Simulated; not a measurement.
# Eu2O2I2, PBE: a self-consistent calculation at fixed positions

Program: an electronic-structure code (development build), plane waves with its own PAW datasets. The cell is strained, with displaced atoms. It was generated, and needn't be a real material.

## Input

Lengths are in Å, energies in eV and positions fractional. Keys for the starting density, mixing and convergence are left out.

```yaml
crystal:
  lattice:
    - [4.038926, -0.037872, 0.015485]
    - [-0.037872, 3.992518, 0.068121]
    - [0.035624, 0.156714, 9.120462]
  atoms:
    - { symbol: Eu, position: [0.03354, 0.507983, 0.098666] }
    - { symbol: Eu, position: [0.490412, 0.98952, 0.873148] }
    - { symbol: O, position: [0.998039, 0.017207, 0.985998] }
    - { symbol: O, position: [0.522816, 0.470622, 0.016199] }
    - { symbol: I, position: [0.989387, 0.473791, 0.684128] }
    - { symbol: I, position: [0.508775, 0.015072, 0.331024] }
kpoints:
  mp_grid: { grid: [5, 5, 2], shift: [0.0, 0.5, 0.0] }
magnetization:
  spin_polarized: false
scf:
  occupations: { method: fermi_dirac }
  lower_state_search: "off"
hamiltonian:
  pseudopotentials: { kind: paw }
  xc: pbe
basis:
  ecutwfc: 420
```

## Result

- Free energy: -33690.0575 eV per cell, -5615.0096 eV per atom (its zero depends on the PAW datasets)
- Energy extrapolated to zero smearing: -33689.3139 eV per cell
- Valence electrons: 80
- k-points at the start of the run: 26
- Spin: not polarised

Electrons near each atom are the smooth valence density's integral over a sphere (radii in Å: Eu 1.40, O 0.95, I 1.40). The spheres may overlap, only waves up to 11 Å⁻¹ are summed, and the values aren't ionic charges.

| Atom | Electrons |
|---|---|
| Eu 1 | 14.97 |
| Eu 2 | 14.83 |
| O 3 | 5.72 |
| O 4 | 5.72 |
| I 5 | 15.13 |
| I 6 | 15.09 |

Long-wave Fourier components of the smooth valence density, as its integral over the cell times exp(-iG·r), in electrons:

| h k l | d, Å | Re | Im |
|---|---|---|---|
| 0 0 1 | 9.116 | 21.1 | 2.64 |
| 0 0 2 | 4.558 | -1.50 | 2.16 |
| 1 0 0 | 4.038 | -0.21 | -0.89 |
| 0 1 0 | 3.990 | 0.18 | -3.36 |
| 1 0 1 | 3.704 | 1.21 | 5.51 |
| 0 1 1 | 3.702 | -1.73 | -4.71 |
| 1 0 -1 | 3.681 | 3.15 | -9.99 |
| 0 1 -1 | 3.610 | -2.80 | 6.29 |
| 0 1 2 | 3.055 | -2.52 | 37.4 |
| 0 0 3 | 3.039 | 18.7 | -5.76 |
| 1 0 2 | 3.035 | 0.66 | -33.9 |
| 1 0 -2 | 3.010 | 3.01 | 32.2 |
| 0 1 -2 | 2.953 | -1.13 | -35.3 |
| 1 -1 0 | 2.866 | -29.0 | 1.20 |

This state isn't known to be the ground state.
